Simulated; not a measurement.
# Ga2SiMn3Ho3, a composed functional: a self-consistent calculation at fixed positions

Program: an electronic-structure code (development build), plane waves with its own PAW datasets. The cell is strained, with displaced atoms. It was generated, and needn't be a real material.

## Input

Lengths are in Å, energies in eV and positions fractional. Keys for the starting density, mixing and convergence are left out.

```yaml
crystal:
  lattice:
    - [3.532458, 5.935327, 0.000617]
    - [-3.457995, 5.892336, 0.017463]
    - [-0.010284, 0.006372, 4.301531]
  atoms:
    - { symbol: Ga, position: [0.328882, 0.334408, 0.98716] }
    - { symbol: Ga, position: [0.669439, 0.652045, 0.998661] }
    - { symbol: Si, position: [0.989441, 0.013754, 0.503095] }
    - { symbol: Mn, position: [0.232332, 0.775347, 0.99306] }
    - { symbol: Mn, position: [0.771949, 0.986142, 0.991801] }
    - { symbol: Mn, position: [0.000278, 0.233495, 0.010196] }
    - { symbol: Ho, position: [0.569132, 0.429798, 0.501384] }
    - { symbol: Ho, position: [0.433889, 0.001558, 0.505027] }
    - { symbol: Ho, position: [0.9958, 0.578842, 0.505815] }
kpoints:
  mp_grid: { grid: [3, 3, 4], shift: [0.0, 0.0, 0.0] }
magnetization:
  spin_polarized: false
scf:
  occupations: { method: fermi_dirac, width: 0.0272 }
  lower_state_search: "off"
hamiltonian:
  pseudopotentials: { kind: paw }
  xc:
    exchange: { pbe: { weight: 1.0, kappa: 0.848, mu: 0.2613 } }
    correlation: pbesol
basis:
  ecutwfc: 420
```

## Result

- Free energy: -54163.4577 eV per cell, -6018.1620 eV per atom (its zero depends on the PAW datasets)
- Energy extrapolated to zero smearing: -54163.3376 eV per cell
- Valence electrons: 138
- k-points at the start of the run: 19
- Spin: not polarised

Electrons near each atom are the smooth valence density's integral over a sphere (radii in Å: Ga 1.40, Si 1.40, Mn 1.40, Ho 1.40). The spheres may overlap, only waves up to 11 Å⁻¹ are summed, and the values aren't ionic charges.

| Atom | Electrons |
|---|---|
| Ga 1 | 12.17 |
| Ga 2 | 12.22 |
| Si 3 | 3.29 |
| Mn 4 | 14.25 |
| Mn 5 | 14.28 |
| Mn 6 | 14.33 |
| Ho 7 | 19.00 |
| Ho 8 | 19.00 |
| Ho 9 | 18.99 |

Long-wave Fourier components of the smooth valence density, as its integral over the cell times exp(-iG·r), in electrons:

| h k l | d, Å | Re | Im |
|---|---|---|---|
| 1 0 0 | 6.051 | -6.52 | 0.88 |
| 0 1 0 | 5.985 | -7.12 | 0.99 |
| 1 1 0 | 5.913 | -7.50 | -0.02 |
| 0 0 1 | 4.301 | 6.87 | 2.68 |
| 1 0 -1 | 3.510 | 14.7 | 0.15 |
| 0 1 1 | 3.502 | 12.9 | 0.10 |
| 1 0 1 | 3.502 | 16.0 | -1.83 |
| 1 -1 0 | 3.495 | -3.00 | -6.24 |
| 1 1 1 | 3.484 | 12.2 | -2.66 |
| 0 1 -1 | 3.484 | 14.5 | 0.01 |
| 1 1 -1 | 3.474 | 16.1 | -1.15 |
| 2 1 0 | 3.452 | -4.95 | 4.12 |
| 1 2 0 | 3.416 | -6.75 | -2.68 |
| 2 0 0 | 3.025 | 13.1 | 0.95 |

This state isn't known to be the ground state.
